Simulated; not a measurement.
# Se4Mn2, a composed functional: a self-consistent calculation at fixed positions

Program: an electronic-structure code (development build), plane waves with its own PAW datasets. The cell is a known structure type with other elements put in, then strained and with its atoms displaced. It was generated, and needn't be a real material.

## Input

Lengths are in Å, energies in eV and positions fractional. Keys for the starting density, mixing and convergence are left out.

```yaml
crystal:
  lattice:
    - [3.849809, -0.014543, 0.022654]
    - [-0.014543, 3.804474, -0.004261]
    - [0.046287, -0.008707, 8.104723]
  atoms:
    - { symbol: Se, position: [0.991499, 0.00297, 0.999876] }
    - { symbol: Se, position: [0.5104, 0.505176, 0.992004] }
    - { symbol: Se, position: [0.482039, 0.007707, 0.626328] }
    - { symbol: Se, position: [0.002605, 0.498616, 0.36268] }
    - { symbol: Mn, position: [0.486974, 0.009207, 0.26565] }
    - { symbol: Mn, position: [0.987967, 0.505662, 0.721202] }
kpoints:
  mp_grid: { grid: [5, 5, 3], shift: [0.0, 0.5, 0.5] }
magnetization:
  spin_polarized: false
scf:
  occupations: { method: gaussian, width: 0.0407 }
  lower_state_search: "off"
hamiltonian:
  pseudopotentials: { kind: paw }
  xc: { exchange: r2scan, correlation: pbesol }
basis:
  ecutwfc: 500
```

## Result

- Free energy: -29746.7323 eV per cell, -4957.7887 eV per atom (its zero depends on the PAW datasets)
- Energy extrapolated to zero smearing: -29746.7302 eV per cell
- Valence electrons: 94
- k-points at the start of the run: 38
- Spin: not polarised

Electrons near each atom are the smooth valence density's integral over a sphere (radii in Å: Se 1.40, Mn 1.40). The spheres may overlap, only waves up to 11 Å⁻¹ are summed, and the values aren't ionic charges.

| Atom | Electrons |
|---|---|
| Se 1 | 14.97 |
| Se 2 | 14.98 |
| Se 3 | 14.92 |
| Se 4 | 14.91 |
| Mn 5 | 13.90 |
| Mn 6 | 13.90 |

Long-wave Fourier components of the smooth valence density, as its integral over the cell times exp(-iG·r), in electrons:

| h k l | d, Å | Re | Im |
|---|---|---|---|
| 0 0 1 | 8.104 | 5.65 | -0.10 |
| 0 0 2 | 4.052 | 0.07 | -0.77 |
| 1 0 0 | 3.849 | 0.09 | -0.23 |
| 0 1 0 | 3.804 | -0.02 | -0.81 |
| 1 0 1 | 3.493 | -1.34 | 6.48 |
| 1 0 -1 | 3.462 | 0.65 | -1.67 |
| 0 1 -1 | 3.447 | 1.07 | 5.85 |
| 0 1 1 | 3.441 | -0.39 | -4.59 |
| 1 0 2 | 2.807 | -1.57 | 15.5 |
| 0 1 -2 | 2.776 | 1.24 | 16.5 |
| 1 0 -2 | 2.775 | -0.28 | -12.6 |
| 0 1 2 | 2.771 | 0.83 | -15.6 |
| 1 -1 0 | 2.716 | -19.0 | -3.41 |
| 0 0 3 | 2.701 | 43.8 | 4.16 |

This state isn't known to be the ground state.
